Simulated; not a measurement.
# Mn4V2Ga2, r2SCAN: a self-consistent calculation at fixed positions

Program: an electronic-structure code (development build), plane waves with its own PAW datasets. The cell is a slab in vacuum. It was generated, and needn't be a real material.

## Input

Lengths are in Å, energies in eV and positions fractional. Keys for the starting density, mixing and convergence are left out.

```yaml
crystal:
  lattice:
    - [4.32793, 0.0, 0.0]
    - [2.136834, 3.622759, 0.0]
    - [0.0, 0.0, 22.81992658]
  atoms:
    - { symbol: Mn, position: [0.399547, 0.365028, 0.40838963] }
    - { symbol: Mn, position: [0.758491, 0.698617, 0.55889673] }
    - { symbol: Mn, position: [0.087616, 0.037043, 0.48448376] }
    - { symbol: Mn, position: [0.443171, 0.369586, 0.62751852] }
    - { symbol: V, position: [0.728185, 0.712183, 0.44264686] }
    - { symbol: V, position: [0.114271, 0.024709, 0.60042246] }
    - { symbol: Ga, position: [0.056113, 0.065951, 0.37248148] }
    - { symbol: Ga, position: [0.452221, 0.343845, 0.51621708] }
kpoints:
  mp_grid: { grid: [5, 5, 1], shift: [0.0, 0.0, 0.0] }
magnetization:
  spin_polarized: false
scf:
  occupations: { method: fermi_dirac, width: 0.1016 }
  lower_state_search: "off"
hamiltonian:
  pseudopotentials: { kind: paw }
  xc: r2scan
efield:
  axis: 3
  dipole_correction: true
basis:
  ecutwfc: 500
```

## Result

- Free energy: -29022.6369 eV per cell, -3627.8296 eV per atom (its zero depends on the PAW datasets)
- Energy extrapolated to zero smearing: -29022.3662 eV per cell
- Valence electrons: 112
- k-points at the start of the run: 13
- Spin: not polarised

Electrons near each atom are the smooth valence density's integral over a sphere (radii in Å: Mn 1.40, V 1.40, Ga 1.40). The spheres may overlap, only waves up to 11 Å⁻¹ are summed, and the values aren't ionic charges.

| Atom | Electrons |
|---|---|
| Mn 1 | 14.60 |
| Mn 2 | 14.53 |
| Mn 3 | 14.68 |
| Mn 4 | 14.35 |
| V 5 | 12.17 |
| V 6 | 12.15 |
| Ga 7 | 12.03 |
| Ga 8 | 12.43 |

Long-wave Fourier components of the smooth valence density, as the integral over the cell of the density times exp(-iG·r), in electrons:

| h k l | d, Å | Re | Im |
|---|---|---|---|
| 0 0 1 | 22.820 | -95.8 | 1.62 |
| 0 0 2 | 11.410 | 55.7 | -1.88 |
| 0 0 3 | 7.607 | -11.7 | 0.44 |
| 0 0 4 | 5.705 | -17.3 | 1.82 |
| 0 0 5 | 4.564 | 23.3 | -3.40 |
| 0 0 6 | 3.803 | -11.5 | 3.20 |
| 1 0 0 | 3.728 | -4.07 | -8.60 |
| 1 1 0 | 3.703 | 9.79 | 2.86 |
| 1 0 1 | 3.679 | 2.61 | -1.06 |
| 1 0 -1 | 3.679 | 4.32 | 11.8 |
| 1 1 1 | 3.655 | -10.2 | -2.19 |
| 1 1 -1 | 3.655 | -2.28 | -1.26 |
| 0 1 0 | 3.623 | 2.71 | -13.3 |
| 0 1 1 | 3.578 | -3.05 | 4.42 |

This state isn't known to be the ground state. Spin polarisation was switched off, and a magnetic state may lie much lower.
